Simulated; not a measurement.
# BaCu3, PBEsol: a self-consistent calculation at fixed positions

Program: an electronic-structure code (development build), plane waves with its own PAW datasets. The cell is a known structure type with other elements put in, at an estimated volume. It was generated, and needn't be a real material.

## Input

Lengths are in Å, energies in eV and positions fractional. Keys for the starting density, mixing and convergence are left out.

```yaml
crystal:
  lattice:
    - [4.14421, 0.0, 0.0]
    - [0.0, 4.14421, 0.0]
    - [0.0, 0.0, 4.14421]
  atoms:
    - { symbol: Ba, position: [0.0, 0.0, 0.0] }
    - { symbol: Cu, position: [0.0, 0.5, 0.5] }
    - { symbol: Cu, position: [0.5, 0.0, 0.5] }
    - { symbol: Cu, position: [0.5, 0.5, 0.0] }
kpoints:
  mp_grid: { grid: [4, 4, 4], shift: [0.0, 0.0, 0.0] }
magnetization:
  spin_polarized: false
scf:
  occupations: { method: fermi_dirac, width: 0.1353 }
  lower_state_search: "off"
hamiltonian:
  pseudopotentials: { kind: paw }
  xc: pbesol
basis:
  ecutwfc: 420
```

## Result

- Free energy: -25626.3731 eV per cell, -6406.5933 eV per atom (its zero depends on the PAW datasets)
- Energy extrapolated to zero smearing: -25626.2866 eV per cell
- Valence electrons: 67
- k-points at the start of the run: 10
- Spin: not polarised

Electrons near each atom are the smooth valence density's integral over a sphere (radii in Å: Ba 1.40, Cu 1.40). The spheres may overlap, only waves up to 11 Å⁻¹ are summed, and the values aren't ionic charges.

| Atom | Electrons |
|---|---|
| Ba 1 | 7.66 |
| Cu 2 | 18.40 |
| Cu 3 | 18.40 |
| Cu 4 | 18.40 |

Long-wave Fourier components of the smooth valence density, as its integral over the cell times exp(-iG·r), in electrons:

| h k l | d, Å | Re | Im |
|---|---|---|---|
| 0 0 1 | 4.144 | -10.9 | 0.00 |
| 0 1 0 | 4.144 | -10.9 | 0.00 |
| 1 0 0 | 4.144 | -10.9 | 0.00 |
| 0 1 1 | 2.930 | -11.1 | 0.00 |
| 0 1 -1 | 2.930 | -11.1 | 0.00 |
| 1 0 1 | 2.930 | -11.1 | 0.00 |
| 1 0 -1 | 2.930 | -11.1 | 0.00 |
| 1 1 0 | 2.930 | -11.1 | 0.00 |
| 1 -1 0 | 2.930 | -11.1 | 0.00 |
| 1 1 1 | 2.393 | 40.6 | 0.00 |
| 1 1 -1 | 2.393 | 40.6 | 0.00 |
| 1 -1 1 | 2.393 | 40.6 | 0.00 |
| 1 -1 -1 | 2.393 | 40.6 | 0.00 |
| 0 0 2 | 2.072 | 36.1 | 0.00 |

This state isn't known to be the ground state.
